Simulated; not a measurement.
# PdPtF6, r2SCAN with spin-orbit coupling: a self-consistent calculation at fixed positions

Program: an electronic-structure code (development build), plane waves with its own PAW datasets. The cell matches entry 1538920 of the Crystallography Open Database, at 0.974 times its volume per atom.

## Input

Lengths are in Å, energies in eV and positions fractional. Keys for the starting density, mixing and convergence are left out.

```yaml
crystal:
  lattice:
    - [4.993095, 0.0, 0.0]
    - [-2.496548, 4.324151, 0.0]
    - [0.0, -2.882764, 4.729466]
  atoms:
    - { symbol: Pd, position: [0.0, 0.0, 0.0], spin: 1, spin_axis: [0.0, -0.52047, 0.85388] }
    - { symbol: Pt, position: [0.5, 0.0, 0.5] }
    - { symbol: F, position: [0.2743, 0.1651, 0.7361] }
    - { symbol: F, position: [0.571, 0.8453, 0.7361] }
    - { symbol: F, position: [0.8908, 0.4618, 0.7361] }
    - { symbol: F, position: [0.7257, 0.8349, 0.2639] }
    - { symbol: F, position: [0.429, 0.1547, 0.2639] }
    - { symbol: F, position: [0.1092, 0.5382, 0.2639] }
kpoints:
  mp_grid: { grid: [4, 5, 4], shift: [0.0, 0.5, 0.5] }
magnetization:
  noncollinear: true
  spin_orbit: true
scf:
  occupations: { method: fermi_dirac }
hamiltonian:
  pseudopotentials: { kind: paw_fr }
  xc: r2scan
basis:
  ecutwfc: 500
```

## Result

- Free energy: -24343.4548 eV per cell, -3042.9318 eV per atom (its zero depends on the PAW datasets)
- Energy extrapolated to zero smearing: -24343.4546 eV per cell
- Valence electrons: 78
- k-points at the start of the run: 40
- Spin: spinor wavefunctions
- Total spin moment of the cell: about (0.0, -1.0, 1.7) μB

Electrons near each atom are the smooth valence density's integral over a sphere (radii in Å: Pd 1.40, Pt 1.40, F 0.96). The spheres may overlap, only waves up to 11 Å⁻¹ are summed, and the values aren't ionic charges. The spin moments are the program's own, under a smooth weight round each atom that overlaps its neighbours', so an atom can show some of a neighbour's spin and they needn't add up to the total.

| Atom | Electrons | Spin moment (x, y, z), μB |
|---|---|---|
| Pd 1 | 16.88 | 0.00, -0.72, 1.18 |
| Pt 2 | 17.88 | -0.01, -0.04, 0.07 |
| F 3 | 6.76 | 0.00, -0.05, 0.10 |
| F 4 | 6.76 | -0.01, -0.06, 0.09 |
| F 5 | 6.76 | 0.00, -0.06, 0.09 |
| F 6 | 6.76 | 0.00, -0.05, 0.10 |
| F 7 | 6.76 | -0.01, -0.06, 0.09 |
| F 8 | 6.76 | 0.00, -0.06, 0.09 |

Long-wave Fourier components of the smooth valence density, as its integral over the cell times exp(-iG·r), in electrons:

| h k l | d, Å | Re | Im |
|---|---|---|---|
| 0 0 1 | 4.729 | -2.78 | 0.00 |
| 0 1 -1 | 4.136 | -2.78 | 0.00 |
| 1 -1 0 | 4.136 | -2.78 | 0.00 |
| 1 0 0 | 4.136 | -2.78 | 0.00 |
| 0 1 0 | 3.692 | 26.5 | 0.00 |
| 1 -1 1 | 3.692 | 26.5 | 0.00 |
| 1 0 -1 | 3.692 | 26.5 | 0.00 |
| 1 -1 -1 | 2.743 | 19.8 | 0.00 |
| 1 0 1 | 2.743 | 19.8 | 0.00 |
| 0 1 -2 | 2.743 | 19.8 | 0.00 |
| 1 -2 1 | 2.497 | 4.47 | 0.00 |
| 1 1 -1 | 2.497 | 4.47 | 0.00 |
| 2 -1 0 | 2.497 | 4.47 | 0.00 |
| 0 1 1 | 2.372 | 3.52 | 0.00 |

This state isn't known to be the ground state.
